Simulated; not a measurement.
# P2Fe2O6, r2SCAN +U: a self-consistent calculation at fixed positions

Program: an electronic-structure code (development build), plane waves with its own PAW datasets. The cell is a known structure type with other elements put in, at an estimated volume. It was generated, and needn't be a real material.

## Input

Lengths are in Å, energies in eV and positions fractional. Keys for the starting density, mixing and convergence are left out.

```yaml
crystal:
  lattice:
    - [4.87554932, 0.0, 0.0]
    - [2.43777515, -4.2231754, 0.0]
    - [1.64533762, 0.0, -5.31524461]
  atoms:
    - { symbol: P, position: [0.0571, 0.0, 0.8292] }
    - { symbol: P, position: [0.9429, 0.0, 0.1708] }
    - { symbol: Fe, position: [0.3328, 0.3344, 0.0], spin: 4.0 }
    - { symbol: Fe, position: [0.6672, 0.6656, 0.0], spin: -4.0 }
    - { symbol: O, position: [0.7508, 0.0, 0.7526] }
    - { symbol: O, position: [0.2492, 0.0, 0.2474] }
    - { symbol: O, position: [0.414, 0.6682, 0.7521] }
    - { symbol: O, position: [0.9178, 0.6682, 0.2479] }
    - { symbol: O, position: [0.586, 0.3318, 0.2479] }
    - { symbol: O, position: [0.0822, 0.3318, 0.7521] }
kpoints:
  mp_grid: { grid: [5, 4, 4], shift: [0.5, 0.5, 0.0] }
magnetization:
  spin_polarized: true
scf:
  occupations: { method: cold, width: 0.017 }
  lower_state_search: "off"
hamiltonian:
  pseudopotentials: { kind: paw }
  xc: r2scan
  hubbard:
    projectors: all-electron-ortho-atomic
    sites: [{ species: Fe, l: d, u: 7.66, j: 0.79 }]
basis:
  ecutwfc: 500
```

## Result

- Free energy: -13897.1528 eV per cell, -1389.7153 eV per atom (its zero depends on the PAW datasets)
- Energy extrapolated to zero smearing: -13897.1528 eV per cell
- Valence electrons: 78
- k-points at the start of the run: 40
- Spin: collinear
- Total spin moment of the cell: about 0.0 μB

Electrons near each atom are the smooth valence density's integral over a sphere (radii in Å: P 1.39, Fe 1.40, O 0.95). The spheres may overlap, only waves up to 11 Å⁻¹ are summed, and the values aren't ionic charges. The spin moments are the program's own, from other spheres that don't overlap.

| Atom | Electrons | Spin moment, μB |
|---|---|---|
| P 1 | 7.44 | 0.00 |
| P 2 | 7.44 | 0.00 |
| Fe 3 | 15.65 | 3.49 |
| Fe 4 | 15.65 | -3.49 |
| O 5 | 5.80 | 0.00 |
| O 6 | 5.80 | 0.00 |
| O 7 | 5.79 | 0.00 |
| O 8 | 5.79 | 0.00 |
| O 9 | 5.79 | 0.00 |
| O 10 | 5.79 | 0.00 |

Long-wave Fourier components of the smooth valence density, as its integral over the cell times exp(-iG·r), in electrons:

| h k l | d, Å | Re | Im |
|---|---|---|---|
| 0 0 1 | 5.315 | 31.5 | 0.00 |
| 0 1 0 | 4.223 | -7.70 | 0.00 |
| 1 0 0 | 4.079 | -7.81 | 0.00 |
| 1 1 0 | 4.079 | -7.81 | 0.00 |
| 1 0 1 | 3.737 | -8.67 | 0.00 |
| 1 1 1 | 3.737 | -8.67 | 0.00 |
| 0 1 1 | 3.307 | -9.85 | 0.00 |
| 0 1 -1 | 3.307 | -9.85 | 0.00 |
| 1 0 -1 | 2.894 | -10.4 | 0.00 |
| 1 1 -1 | 2.894 | -10.4 | 0.00 |
| 0 0 2 | 2.658 | -4.08 | 0.00 |
| 1 0 2 | 2.549 | -10.4 | 0.00 |
| 1 1 2 | 2.549 | -10.4 | 0.00 |
| 2 1 1 | 2.411 | 21.4 | 0.00 |

This state isn't known to be the ground state.
